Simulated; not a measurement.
# O6NiSr2Mo, r2SCAN +U: a self-consistent calculation at fixed positions

Program: an electronic-structure code (development build), plane waves with its own PAW datasets. The cell is a slab in vacuum. It was generated, and needn't be a real material.

## Input

Lengths are in Å, energies in eV and positions fractional. Keys for the starting density, mixing and convergence are left out.

```yaml
crystal:
  lattice:
    - [5.412818, 0.0, 0.0]
    - [-2.920754, 12.469904, 0.0]
    - [0.0, 0.0, 11.83007]
  atoms:
    - { symbol: O, position: [0.800564, 0.479478, 0.112441] }
    - { symbol: O, position: [0.314751, 0.014322, 0.093816] }
    - { symbol: O, position: [0.004844, 0.791063, 0.015687] }
    - { symbol: O, position: [0.417033, 0.310398, 0.008183] }
    - { symbol: O, position: [0.695052, 0.655783, 0.145534] }
    - { symbol: O, position: [0.833398, 0.990142, 0.092283] }
    - { symbol: Ni, position: [0.894926, 0.639949, 0.053213], spin: 2.0 }
    - { symbol: Sr, position: [0.378026, 0.488098, 0.088893] }
    - { symbol: Sr, position: [0.511587, 0.81602, 0.010157] }
    - { symbol: Mo, position: [0.716471, 0.313387, 0.134484], spin: 2.0 }
kpoints:
  mp_grid: { grid: [4, 2, 1], shift: [0.0, 0.5, 0.0] }
magnetization:
  spin_polarized: true
scf:
  occupations: { method: fermi_dirac }
hamiltonian:
  pseudopotentials: { kind: paw }
  xc: r2scan
  hubbard:
    projectors: all-electron-ortho-atomic
    sites:
      - { species: Mo, l: d, u_eff: 1.01 }
      - { species: Ni, l: d, u_eff: 4.55 }
basis:
  ecutwfc: 500
```

## Result

- Free energy: -21317.4328 eV per cell, -2131.7433 eV per atom (its zero depends on the PAW datasets)
- Energy extrapolated to zero smearing: -21317.3483 eV per cell
- Valence electrons: 88
- k-points at the start of the run: 4
- Spin: collinear
- Total spin moment of the cell: about 2.0 μB

Electrons near each atom are the smooth valence density's integral over a sphere (radii in Å: O 0.95, Ni 1.38, Sr 1.40, Mo 1.40). The spheres may overlap, only waves up to 11 Å⁻¹ are summed, and the values aren't ionic charges. The spin moments are the program's own, from other spheres that don't overlap.

| Atom | Electrons | Spin moment, μB |
|---|---|---|
| O 1 | 5.62 | -0.01 |
| O 2 | 5.13 | -1.59 |
| O 3 | 5.48 | -0.22 |
| O 4 | 5.44 | -0.36 |
| O 5 | 5.77 | 0.08 |
| O 6 | 5.21 | -1.41 |
| Ni 7 | 18.44 | 1.25 |
| Sr 8 | 8.07 | 0.01 |
| Sr 9 | 7.89 | 0.01 |
| Mo 10 | 12.25 | 2.05 |

Long-wave Fourier components of the smooth valence density, as its integral over the cell times exp(-iG·r), in electrons:

| h k l | d, Å | Re | Im |
|---|---|---|---|
| 0 1 0 | 12.470 | -19.9 | 13.2 |
| 0 0 1 | 11.830 | 72.5 | -37.4 |
| 0 1 1 | 8.582 | -15.2 | 25.9 |
| 0 1 -1 | 8.582 | -14.5 | 2.87 |
| 0 2 0 | 6.235 | -3.55 | 1.69 |
| 0 0 2 | 5.915 | 37.8 | -53.0 |
| 0 2 1 | 5.516 | -5.31 | -2.88 |
| 0 2 -1 | 5.516 | -2.69 | 5.25 |
| 0 1 2 | 5.344 | -2.10 | 31.3 |
| 0 1 -2 | 5.344 | -6.42 | 0.68 |
| 1 -1 0 | 5.308 | 4.06 | -27.8 |
| 1 0 0 | 5.270 | -0.59 | 23.8 |
| 1 -1 1 | 4.843 | -8.08 | -22.9 |
| 1 -1 -1 | 4.843 | 16.8 | -23.1 |

This state isn't known to be the ground state.
